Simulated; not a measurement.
# ScSb, PBE: a self-consistent calculation at fixed positions

Program: an electronic-structure code (development build), plane waves with its own PAW datasets. The cell is a known structure type with other elements put in, at an estimated volume. It was generated, and needn't be a real material.

## Input

Lengths are in Å, energies in eV and positions fractional. Keys for the starting density, mixing and convergence are left out.

```yaml
crystal:
  lattice:
    - [0.0, 2.982928, 2.982928]
    - [2.982928, 0.0, 2.982928]
    - [2.982928, 2.982928, 0.0]
  atoms:
    - { symbol: Sc, position: [0.0, 0.0, 0.0] }
    - { symbol: Sb, position: [0.5, 0.5, 0.5] }
kpoints:
  mp_grid: { grid: [5, 5, 5], shift: [0.0, 0.0, 0.0] }
magnetization:
  spin_polarized: false
scf:
  occupations: { method: fermi_dirac }
  lower_state_search: "off"
hamiltonian:
  pseudopotentials: { kind: paw }
  xc: pbe
basis:
  ecutwfc: 420
```

## Result

- Free energy: -8622.1756 eV per cell, -4311.0878 eV per atom (its zero depends on the PAW datasets)
- Energy extrapolated to zero smearing: -8622.1680 eV per cell
- Valence electrons: 26
- k-points at the start of the run: 10
- Spin: not polarised

Electrons near each atom are the smooth valence density's integral over a sphere (radii in Å: Sc 1.40, Sb 1.40). The spheres may overlap, only waves up to 11 Å⁻¹ are summed, and the values aren't ionic charges.

| Atom | Electrons |
|---|---|
| Sc 1 | 9.40 |
| Sb 2 | 13.28 |

Long-wave Fourier components of the smooth valence density, as its integral over the cell times exp(-iG·r), in electrons:

| h k l | d, Å | Re | Im |
|---|---|---|---|
| 0 0 1 | 3.444 | -2.96 | 0.00 |
| 0 1 0 | 3.444 | -2.96 | 0.00 |
| 1 0 0 | 3.444 | -2.96 | 0.00 |
| 1 1 1 | 3.444 | -2.96 | 0.00 |
| 0 1 1 | 2.983 | 15.1 | 0.00 |
| 1 0 1 | 2.983 | 15.1 | 0.00 |
| 1 1 0 | 2.983 | 15.1 | 0.00 |
| 0 1 -1 | 2.109 | 10.6 | 0.00 |
| 1 0 -1 | 2.109 | 10.6 | 0.00 |
| 1 1 2 | 2.109 | 10.6 | 0.00 |
| 1 2 1 | 2.109 | 10.6 | 0.00 |
| 1 -1 0 | 2.109 | 10.6 | 0.00 |
| 2 1 1 | 2.109 | 10.6 | 0.00 |
| 0 1 2 | 1.799 | -1.55 | 0.00 |

This state isn't known to be the ground state.
